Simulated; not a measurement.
# Ru2Ga4, a composed functional +U: a self-consistent calculation at fixed positions

Program: an electronic-structure code (development build), plane waves with its own PAW datasets. The cell is a known structure type with other elements put in, at an estimated volume. It was generated, and needn't be a real material.

## Input

Lengths are in Å, energies in eV and positions fractional. Keys for the starting density, mixing and convergence are left out.

```yaml
crystal:
  lattice:
    - [0.0, 4.67147, 0.0]
    - [0.0, -2.335735, 4.310269]
    - [4.061419, 2.335735, 0.0]
  atoms:
    - { symbol: Ru, position: [0.0, 0.0, 0.0] }
    - { symbol: Ru, position: [0.25, 0.5, 0.5] }
    - { symbol: Ga, position: [0.67, 0.0, 0.66] }
    - { symbol: Ga, position: [0.33, 0.0, 0.34] }
    - { symbol: Ga, position: [0.58, 0.5, 0.84] }
    - { symbol: Ga, position: [0.92, 0.5, 0.16] }
kpoints:
  mp_grid: { grid: [5, 4, 5], shift: [0.0, 0.0, 0.0] }
magnetization:
  spin_polarized: false
scf:
  occupations: { method: fermi_dirac }
  lower_state_search: "off"
hamiltonian:
  pseudopotentials: { kind: paw }
  xc:
    exchange: { pbe: { weight: 1.0, kappa: 1.088, mu: 0.2432 } }
    correlation: lyp
  hubbard:
    projectors: all-electron-ortho-atomic
    sites: [{ species: Ga, l: d, u_eff: 6.59 }]
basis:
  ecutwfc: 420
```

## Result

- Free energy: -26983.7552 eV per cell, -4497.2925 eV per atom (its zero depends on the PAW datasets)
- Energy extrapolated to zero smearing: -26983.7490 eV per cell
- Valence electrons: 84
- k-points at the start of the run: 33
- Spin: not polarised

Electrons near each atom are the smooth valence density's integral over a sphere (radii in Å: Ru 1.40, Ga 1.40). The spheres may overlap, only waves up to 11 Å⁻¹ are summed, and the values aren't ionic charges.

| Atom | Electrons |
|---|---|
| Ru 1 | 15.44 |
| Ru 2 | 15.44 |
| Ga 3 | 12.54 |
| Ga 4 | 12.54 |
| Ga 5 | 12.54 |
| Ga 6 | 12.54 |

Eigenvalues of the Hubbard occupation matrices (for one spin):

- Ga 3 3d: 1.00 1.00 1.00 1.00 1.00
- Ga 4 3d: 1.00 1.00 1.00 1.00 1.00
- Ga 5 3d: 1.00 1.00 1.00 1.00 1.00
- Ga 6 3d: 1.00 1.00 1.00 1.00 1.00

Long-wave Fourier components of the smooth valence density, as its integral over the cell times exp(-iG·r), in electrons:

| h k l | d, Å | Re | Im |
|---|---|---|---|
| 1 0 0 | 3.665 | 1.69 | -1.69 |
| 1 0 1 | 3.665 | 1.69 | 1.69 |
| 1 -1 0 | 3.665 | 1.69 | 1.69 |
| 1 -1 1 | 3.665 | 1.69 | -1.69 |
| 0 1 1 | 2.956 | -0.15 | 0.00 |
| 0 1 -1 | 2.956 | -0.15 | 0.00 |
| 1 1 0 | 2.344 | -0.18 | -0.18 |
| 1 1 1 | 2.344 | -0.18 | 0.18 |
| 1 -2 0 | 2.344 | -0.18 | 0.18 |
| 1 -2 1 | 2.344 | -0.18 | -0.18 |
| 1 0 2 | 2.261 | 22.2 | -22.2 |
| 1 0 -1 | 2.261 | 22.2 | 22.2 |
| 1 -1 2 | 2.261 | 22.2 | 22.2 |
| 1 -1 -1 | 2.261 | 22.2 | -22.2 |

This state isn't known to be the ground state.
